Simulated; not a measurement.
# Ni10Nd2, PBE +U: a self-consistent calculation at fixed positions

Program: an electronic-structure code (development build), plane waves with its own PAW datasets. The cell matches entry 1538619 of the Crystallography Open Database, at 1.012 times its volume per atom.

## Input

Lengths are in Å, energies in eV and positions fractional. Keys for the starting density, mixing and convergence are left out.

```yaml
crystal:
  lattice:
    - [2.49010292, 4.31298878, 0.0]
    - [-2.49010292, 4.31298878, 4.04641724]
    - [4.98020583, 0.0, 4.04641724]
  atoms:
    - { symbol: Ni, position: [0.0, 0.6667, 0.3333], spin: 2.0 }
    - { symbol: Ni, position: [0.5, 0.1667, 0.8333], spin: -2.0 }
    - { symbol: Ni, position: [0.49995, 0.83335, 0.16665], spin: 2.0 }
    - { symbol: Ni, position: [0.99995, 0.33335, 0.66665], spin: -2.0 }
    - { symbol: Ni, position: [0.0, 0.0, 0.5], spin: 2.0 }
    - { symbol: Ni, position: [0.5, 0.5, 0.0], spin: -2.0 }
    - { symbol: Ni, position: [0.25, 0.25, 0.25], spin: 2.0 }
    - { symbol: Ni, position: [0.75, 0.75, 0.75], spin: -2.0 }
    - { symbol: Ni, position: [0.0, 0.5, 0.0], spin: 2.0 }
    - { symbol: Ni, position: [0.5, 0.0, 0.5], spin: -2.0 }
    - { symbol: Nd, position: [0.0, 0.0, 0.0], spin: 3.0 }
    - { symbol: Nd, position: [0.5, 0.5, 0.5], spin: -3.0 }
kpoints:
  mp_grid: { grid: [4, 3, 3], shift: [0.0, 0.5, 0.5] }
magnetization:
  spin_polarized: true
scf:
  occupations: { method: gaussian, width: 0.0589 }
hamiltonian:
  pseudopotentials: { kind: paw }
  xc: pbe
  hubbard:
    projectors: all-electron-ortho-atomic
    sites:
      - { species: Nd, l: f, u_eff: 5.38 }
      - { species: Ni, l: d, u_eff: 1.45 }
basis:
  ecutwfc: 420
```

## Result

- Free energy: -73053.9906 eV per cell, -6087.8325 eV per atom (its zero depends on the PAW datasets)
- Energy extrapolated to zero smearing: -73053.9822 eV per cell
- Valence electrons: 208
- k-points at the start of the run: 19
- Spin: collinear

Electrons near each atom are the smooth valence density's integral over a sphere (radii in Å: Ni 1.38, Nd 1.40). The spheres may overlap, only waves up to 11 Å⁻¹ are summed, and the values aren't ionic charges. The spin moments are the program's own, from other spheres that don't overlap.

| Atom | Electrons | Spin moment, μB |
|---|---|---|
| Ni 1 | 17.80 | 0.39 |
| Ni 2 | 17.80 | 0.39 |
| Ni 3 | 17.80 | 0.39 |
| Ni 4 | 17.80 | 0.39 |
| Ni 5 | 17.87 | 0.48 |
| Ni 6 | 17.87 | 0.48 |
| Ni 7 | 17.87 | 0.51 |
| Ni 8 | 17.87 | 0.51 |
| Ni 9 | 17.87 | 0.48 |
| Ni 10 | 17.87 | 0.48 |
| Nd 11 | 11.49 | -3.06 |
| Nd 12 | 11.49 | -3.06 |

Long-wave Fourier components of the smooth valence density, as its integral over the cell times exp(-iG·r), in electrons:

| h k l | d, Å | Re | Im |
|---|---|---|---|
| 1 1 0 | 4.313 | -43.8 | 0.00 |
| 1 0 1 | 4.313 | -43.8 | -0.01 |
| 0 1 -1 | 4.313 | -43.9 | 0.01 |
| 0 1 1 | 4.046 | -12.8 | 0.00 |
| 1 0 -1 | 2.951 | 12.7 | 0.00 |
| 1 2 1 | 2.951 | 12.7 | 0.00 |
| 1 -1 0 | 2.951 | 12.7 | -0.01 |
| 0 2 0 | 2.951 | 12.7 | 0.01 |
| 1 1 2 | 2.951 | 12.7 | -0.01 |
| 0 0 2 | 2.951 | 12.7 | -0.01 |
| 2 1 1 | 2.490 | 34.3 | 0.02 |
| 1 2 -1 | 2.490 | 34.3 | -0.02 |
| 1 -1 2 | 2.490 | 34.3 | 0.03 |
| 2 2 0 | 2.156 | 51.8 | 0.00 |

This state isn't known to be the ground state. An open f shell has many self-consistent states, and a run often ends in a higher one.
